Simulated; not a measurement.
# Cu3VSe4, r2SCAN: a self-consistent calculation at fixed positions

Program: an electronic-structure code (development build), plane waves with its own PAW datasets. The cell is disordered. It was generated, and needn't be a real material.

## Input

Lengths are in Å, energies in eV and positions fractional. Keys for the starting density, mixing and convergence are left out.

```yaml
crystal:
  lattice:
    - [5.503951, -0.379733, -0.829574]
    - [1.100606, 5.733546, 0.573104]
    - [-0.560003, -0.645406, 5.835021]
  atoms:
    - { symbol: Cu, position: [0.805906, 0.326044, 0.792556] }
    - { symbol: Cu, position: [0.657002, 0.006181, 0.225085] }
    - { symbol: Cu, position: [0.395173, 0.891144, 0.738274] }
    - { symbol: V, position: [0.292998, 0.484825, 0.400873] }
    - { symbol: Se, position: [0.120011, 0.926934, 0.092297] }
    - { symbol: Se, position: [0.326785, 0.365034, 0.89679] }
    - { symbol: Se, position: [0.754168, 0.477304, 0.241852] }
    - { symbol: Se, position: [0.877691, 0.773115, 0.654538] }
kpoints:
  mp_grid: { grid: [4, 3, 3], shift: [0.0, 0.0, 0.5] }
magnetization:
  spin_polarized: false
scf:
  occupations: { method: fermi_dirac }
  lower_state_search: "off"
hamiltonian:
  pseudopotentials: { kind: paw }
  xc: r2scan
basis:
  ecutwfc: 500
```

## Result

- Free energy: -44718.0213 eV per cell, -5589.7527 eV per atom (its zero depends on the PAW datasets)
- Energy extrapolated to zero smearing: -44717.8878 eV per cell
- Valence electrons: 134
- k-points at the start of the run: 19
- Spin: not polarised

Electrons near each atom are the smooth valence density's integral over a sphere (radii in Å: Cu 1.40, V 1.40, Se 1.40). The spheres may overlap, only waves up to 11 Å⁻¹ are summed, and the values aren't ionic charges.

| Atom | Electrons |
|---|---|
| Cu 1 | 17.97 |
| Cu 2 | 17.97 |
| Cu 3 | 17.99 |
| V 4 | 11.42 |
| Se 5 | 14.79 |
| Se 6 | 14.81 |
| Se 7 | 14.84 |
| Se 8 | 14.72 |

Long-wave Fourier components of the smooth valence density, as its integral over the cell times exp(-iG·r), in electrons:

| h k l | d, Å | Re | Im |
|---|---|---|---|
| 0 1 0 | 5.834 | 3.20 | 1.52 |
| 0 0 1 | 5.734 | 12.9 | 8.83 |
| 1 0 0 | 5.398 | -6.02 | 11.2 |
| 1 0 -1 | 4.483 | -9.74 | -7.88 |
| 1 1 0 | 4.176 | 2.35 | 1.63 |
| 0 1 -1 | 4.098 | 9.52 | -11.7 |
| 0 1 1 | 4.082 | 7.88 | -16.3 |
| 1 -1 0 | 3.778 | -13.6 | -8.15 |
| 1 1 -1 | 3.713 | -5.28 | -4.85 |
| 1 0 1 | 3.542 | 11.1 | -4.33 |
| 1 -1 -1 | 3.415 | -4.97 | -0.26 |
| 1 1 1 | 3.117 | 25.5 | -8.64 |
| 1 -1 1 | 2.946 | 5.42 | -16.7 |
| 0 2 0 | 2.917 | 22.0 | 51.2 |

This state isn't known to be the ground state.
